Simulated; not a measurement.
# Lu2Si2O7, a composed functional: a self-consistent calculation at fixed positions

Program: an electronic-structure code (development build), plane waves with its own PAW datasets. The cell is a slab in vacuum. It was generated, and needn't be a real material.

## Input

Lengths are in Å, energies in eV and positions fractional. Keys for the starting density, mixing and convergence are left out.

```yaml
crystal:
  lattice:
    - [4.763395, 0.0, 0.0]
    - [0.851565, 5.701104, 0.0]
    - [0.0, 0.0, 21.47932741]
  atoms:
    - { symbol: Lu, position: [0.11203, 0.148116, 0.59608564] }
    - { symbol: Lu, position: [0.058657, 0.610912, 0.50020128] }
    - { symbol: Si, position: [0.665623, 0.146374, 0.47740798] }
    - { symbol: Si, position: [0.563681, 0.589426, 0.60427066] }
    - { symbol: O, position: [0.495945, 0.952945, 0.42927054] }
    - { symbol: O, position: [0.400172, 0.30345, 0.52462324] }
    - { symbol: O, position: [0.785907, 0.479523, 0.57029002] }
    - { symbol: O, position: [0.822401, 0.352976, 0.44621796] }
    - { symbol: O, position: [0.343068, 0.772945, 0.58952126] }
    - { symbol: O, position: [0.213819, 0.554654, 0.39572934] }
    - { symbol: O, position: [0.887119, 0.971939, 0.51366603] }
kpoints:
  mp_grid: { grid: [4, 3, 1], shift: [0.5, 0.0, 0.0] }
magnetization:
  spin_polarized: false
scf:
  occupations: { method: fermi_dirac }
  lower_state_search: "off"
hamiltonian:
  pseudopotentials: { kind: paw }
  xc: { exchange: rpw86, correlation: lda }
efield:
  axis: 3
  dipole_correction: true
  amplitude: -0.207
basis:
  ecutwfc: 420
```

## Result

- Free energy: -35163.5836 eV per cell, -3196.6894 eV per atom (its zero depends on the PAW datasets)
- Energy extrapolated to zero smearing: -35163.4035 eV per cell
- Valence electrons: 100
- k-points at the start of the run: 6
- Spin: not polarised

Electrons near each atom are the smooth valence density's integral over a sphere (radii in Å: Lu 1.40, Si 1.40, O 0.95). The spheres may overlap, only waves up to 11 Å⁻¹ are summed, and the values aren't ionic charges.

| Atom | Electrons |
|---|---|
| Lu 1 | 22.70 |
| Lu 2 | 22.92 |
| Si 3 | 6.40 |
| Si 4 | 7.72 |
| O 5 | 5.47 |
| O 6 | 5.79 |
| O 7 | 6.12 |
| O 8 | 5.73 |
| O 9 | 6.01 |
| O 10 | 5.19 |
| O 11 | 5.94 |

Long-wave Fourier components of the smooth valence density, as its integral over the cell times exp(-iG·r), in electrons:

| h k l | d, Å | Re | Im |
|---|---|---|---|
| 0 0 1 | 21.479 | -90.0 | 14.7 |
| 0 0 2 | 10.740 | 64.1 | -23.4 |
| 0 0 3 | 7.160 | -32.4 | 23.3 |
| 0 1 0 | 5.701 | -8.98 | -4.58 |
| 0 1 1 | 5.510 | 16.5 | 8.54 |
| 0 1 -1 | 5.510 | 2.38 | -2.98 |
| 0 0 4 | 5.370 | 5.81 | -15.6 |
| 0 1 2 | 5.036 | -22.1 | -6.99 |
| 0 1 -2 | 5.036 | 0.43 | 10.9 |
| 1 0 0 | 4.711 | 27.9 | -17.5 |
| 1 0 1 | 4.602 | -20.1 | 21.3 |
| 1 0 -1 | 4.602 | -32.1 | 7.17 |
| 0 1 3 | 4.460 | 24.0 | 0.10 |
| 0 1 -3 | 4.460 | 1.90 | -16.1 |

This state isn't known to be the ground state.
